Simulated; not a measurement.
# B2Fe2O6, r2SCAN: a self-consistent calculation at fixed positions

Program: an electronic-structure code (development build), plane waves with its own PAW datasets. The cell is strained, with displaced atoms. It was generated, and needn't be a real material.

## Input

Lengths are in Å, energies in eV and positions fractional. Keys for the starting density, mixing and convergence are left out.

```yaml
crystal:
  lattice:
    - [2.29654, 3.99889, 0.025753]
    - [-2.447842, 4.086244, 0.03832]
    - [0.03731, -2.656413, 4.781253]
  atoms:
    - { symbol: B, position: [0.234157, 0.247322, 0.742187] }
    - { symbol: B, position: [0.720188, 0.758161, 0.224771] }
    - { symbol: Fe, position: [0.973201, 0.005979, 0.998793] }
    - { symbol: Fe, position: [0.476923, 0.509978, 0.476514] }
    - { symbol: O, position: [0.534842, 0.949196, 0.725872] }
    - { symbol: O, position: [0.245043, 0.5739, 0.757828] }
    - { symbol: O, position: [0.934769, 0.238879, 0.739758] }
    - { symbol: O, position: [0.433143, 0.0342, 0.232911] }
    - { symbol: O, position: [0.742788, 0.449891, 0.239967] }
    - { symbol: O, position: [0.056742, 0.719345, 0.245645] }
kpoints:
  mp_grid: { grid: [5, 5, 4], shift: [0.0, 0.5, 0.5] }
magnetization:
  spin_polarized: false
scf:
  occupations: { method: fermi_dirac }
  lower_state_search: "off"
hamiltonian:
  pseudopotentials: { kind: paw }
  xc: r2scan
basis:
  ecutwfc: 500
```

## Result

- Free energy: -12697.3453 eV per cell, -1269.7345 eV per atom (its zero depends on the PAW datasets)
- Energy extrapolated to zero smearing: -12697.1989 eV per cell
- Valence electrons: 74
- k-points at the start of the run: 50
- Spin: not polarised

Electrons near each atom are the smooth valence density's integral over a sphere (radii in Å: B 1.15, Fe 1.40, O 0.95). The spheres may overlap, only waves up to 11 Å⁻¹ are summed, and the values aren't ionic charges.

| Atom | Electrons |
|---|---|
| B 1 | 4.43 |
| B 2 | 4.92 |
| Fe 3 | 15.84 |
| Fe 4 | 15.91 |
| O 5 | 5.82 |
| O 6 | 5.72 |
| O 7 | 5.83 |
| O 8 | 5.89 |
| O 9 | 5.81 |
| O 10 | 5.85 |

Long-wave Fourier components of the smooth valence density, as the integral over the cell of the density times exp(-iG·r), in electrons:

| h k l | d, Å | Re | Im |
|---|---|---|---|
| 0 0 1 | 4.802 | 0.52 | -1.88 |
| 0 1 0 | 4.008 | -0.04 | 1.48 |
| 1 0 0 | 3.880 | -0.43 | -0.45 |
| 1 1 -1 | 3.874 | 0.48 | 0.87 |
| 0 1 -1 | 3.582 | 17.2 | -4.06 |
| 1 1 0 | 3.548 | 18.6 | 1.09 |
| 1 0 -1 | 3.508 | 18.4 | 1.29 |
| 0 1 1 | 2.739 | 25.5 | 2.01 |
| 1 0 1 | 2.689 | 24.9 | 4.96 |
| 1 1 -2 | 2.667 | 26.1 | -2.02 |
| 0 0 2 | 2.401 | -4.51 | -0.02 |
| 1 2 -1 | 2.380 | 12.0 | -0.29 |
| 1 -1 0 | 2.371 | 8.15 | 3.91 |
| 1 1 1 | 2.364 | 0.07 | 0.65 |

This state isn't known to be the ground state. Spin polarisation was switched off, and a magnetic state may lie much lower.
